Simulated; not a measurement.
# Ag2K4F8, RPBE: a self-consistent calculation at fixed positions

Program: an electronic-structure code (development build), plane waves with its own PAW datasets. The cell matches entry 7200988 of the Crystallography Open Database, at 1.006 times its volume per atom.

## Input

Lengths are in Å, energies in eV and positions fractional. Keys for the starting density, mixing and convergence are left out.

```yaml
crystal:
  lattice:
    - [6.193997, 0.0, 0.0]
    - [3.096999, -6.328257, 0.0]
    - [0.0, 0.0, -6.44849]
  atoms:
    - { symbol: Ag, position: [0.5, 0.0, 0.5] }
    - { symbol: Ag, position: [0.0, 0.0, 0.0] }
    - { symbol: K, position: [0.14307, 0.71386, 0.481] }
    - { symbol: K, position: [0.35693, 0.28614, 0.981] }
    - { symbol: K, position: [0.85693, 0.28614, 0.519] }
    - { symbol: K, position: [0.64307, 0.71386, 0.019] }
    - { symbol: F, position: [0.6611, 0.6778, 0.4301] }
    - { symbol: F, position: [0.8389, 0.3222, 0.9301] }
    - { symbol: F, position: [0.3389, 0.3222, 0.5699] }
    - { symbol: F, position: [0.1611, 0.6778, 0.0699] }
    - { symbol: F, position: [0.2782, 0.9436, 0.75] }
    - { symbol: F, position: [0.2218, 0.0564, 0.25] }
    - { symbol: F, position: [0.7218, 0.0564, 0.25] }
    - { symbol: F, position: [0.7782, 0.9436, 0.75] }
kpoints:
  mp_grid: { grid: [3, 3, 3], shift: [0.0, 0.0, 0.0] }
magnetization:
  spin_polarized: false
scf:
  occupations: { method: fermi_dirac }
  lower_state_search: "off"
hamiltonian:
  pseudopotentials: { kind: paw }
  xc: rpbe
basis:
  ecutwfc: 420
```

## Result

- Free energy: -27855.7314 eV per cell, -1989.6951 eV per atom (its zero depends on the PAW datasets)
- Energy extrapolated to zero smearing: -27855.6341 eV per cell
- Valence electrons: 130
- k-points at the start of the run: 8
- Spin: not polarised

Electrons near each atom are the smooth valence density's integral over a sphere (radii in Å: Ag 1.40, K 1.40, F 0.96). The spheres may overlap, only waves up to 11 Å⁻¹ are summed, and the values aren't ionic charges.

| Atom | Electrons |
|---|---|
| Ag 1 | 17.99 |
| Ag 2 | 17.99 |
| K 3 | 7.84 |
| K 4 | 7.84 |
| K 5 | 7.84 |
| K 6 | 7.84 |
| F 7 | 6.69 |
| F 8 | 6.69 |
| F 9 | 6.69 |
| F 10 | 6.69 |
| F 11 | 6.68 |
| F 12 | 6.68 |
| F 13 | 6.68 |
| F 14 | 6.68 |

Long-wave Fourier components of the smooth valence density, as its integral over the cell times exp(-iG·r), in electrons:

| h k l | d, Å | Re | Im |
|---|---|---|---|
| 0 1 0 | 6.328 | 40.7 | 0.00 |
| 0 1 1 | 4.517 | 4.03 | 0.00 |
| 0 1 -1 | 4.517 | -4.03 | 0.00 |
| 1 0 1 | 4.212 | 26.3 | 0.00 |
| 1 0 -1 | 4.212 | 26.3 | 0.00 |
| 1 1 1 | 4.212 | 26.3 | 0.00 |
| 1 1 -1 | 4.212 | 26.3 | 0.00 |
| 0 0 2 | 3.224 | 39.0 | 0.00 |
| 0 2 0 | 3.164 | 10.1 | 0.00 |
| 2 1 0 | 3.097 | 46.6 | 0.00 |
| 1 2 1 | 3.067 | 23.9 | 0.00 |
| 1 2 -1 | 3.067 | 23.9 | 0.00 |
| 1 -1 1 | 3.067 | 23.9 | 0.00 |
| 1 -1 -1 | 3.067 | 23.9 | 0.00 |

This state isn't known to be the ground state.
